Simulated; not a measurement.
# Be8Re4, r2SCAN: a self-consistent calculation at fixed positions

Program: an electronic-structure code (development build), plane waves with its own PAW datasets. The cell is a known structure type with other elements put in, at an estimated volume. It was generated, and needn't be a real material.

## Input

Lengths are in Å, energies in eV and positions fractional. Keys for the starting density, mixing and convergence are left out.

```yaml
crystal:
  lattice:
    - [4.36106809, 0.0, 0.0]
    - [-2.18053455, 3.77680076, 0.0]
    - [0.0, 0.0, 7.09561842]
  atoms:
    - { symbol: Be, position: [0.83031, 0.66062, 0.25] }
    - { symbol: Be, position: [0.16969, 0.83031, 0.75] }
    - { symbol: Be, position: [0.33938, 0.16969, 0.25] }
    - { symbol: Be, position: [0.16969, 0.33938, 0.75] }
    - { symbol: Be, position: [0.83031, 0.16969, 0.25] }
    - { symbol: Be, position: [0.66062, 0.83031, 0.75] }
    - { symbol: Be, position: [0.0, 0.0, 0.0] }
    - { symbol: Be, position: [0.0, 0.0, 0.5] }
    - { symbol: Re, position: [0.3333, 0.6667, 0.06161] }
    - { symbol: Re, position: [0.6666, 0.3333, 0.56161] }
    - { symbol: Re, position: [0.3333, 0.6667, 0.43839] }
    - { symbol: Re, position: [0.6667, 0.3334, 0.93839] }
kpoints:
  mp_grid: { grid: [5, 5, 3], shift: [0.0, 0.0, 0.5] }
magnetization:
  spin_polarized: false
scf:
  occupations: { method: fermi_dirac }
  lower_state_search: "off"
hamiltonian:
  pseudopotentials: { kind: paw }
  xc: r2scan
basis:
  ecutwfc: 500
```

## Result

- Free energy: -44274.8833 eV per cell, -3689.5736 eV per atom (its zero depends on the PAW datasets)
- Energy extrapolated to zero smearing: -44274.8293 eV per cell
- Valence electrons: 76
- k-points at the start of the run: 24
- Spin: not polarised

Electrons near each atom are the smooth valence density's integral over a sphere (radii in Å: Be 1.31, Re 1.40). The spheres may overlap, only waves up to 11 Å⁻¹ are summed, and the values aren't ionic charges.

| Atom | Electrons |
|---|---|
| Be 1 | 2.65 |
| Be 2 | 2.65 |
| Be 3 | 2.65 |
| Be 4 | 2.65 |
| Be 5 | 2.65 |
| Be 6 | 2.65 |
| Be 7 | 2.60 |
| Be 8 | 2.60 |
| Re 9 | 13.95 |
| Re 10 | 13.95 |
| Re 11 | 13.95 |
| Re 12 | 13.95 |

Long-wave Fourier components of the smooth valence density, as its integral over the cell times exp(-iG·r), in electrons:

| h k l | d, Å | Re | Im |
|---|---|---|---|
| 1 0 0 | 3.777 | -17.4 | 0.00 |
| 0 1 0 | 3.777 | -17.4 | 0.00 |
| 1 -1 0 | 3.777 | -17.4 | -0.01 |
| 0 0 2 | 3.548 | 24.0 | 0.00 |
| 1 0 1 | 3.334 | -10.5 | 0.00 |
| 1 0 -1 | 3.334 | 10.5 | 0.00 |
| 0 1 1 | 3.334 | 10.5 | 0.00 |
| 0 1 -1 | 3.334 | -10.5 | 0.00 |
| 1 -1 1 | 3.334 | 10.5 | 0.00 |
| 1 -1 -1 | 3.334 | -10.5 | 0.00 |
| 0 1 2 | 2.586 | -9.38 | 0.00 |
| 0 1 -2 | 2.586 | -9.38 | 0.00 |
| 1 0 2 | 2.586 | -9.38 | 0.00 |
| 1 0 -2 | 2.586 | -9.38 | 0.00 |

This state isn't known to be the ground state.
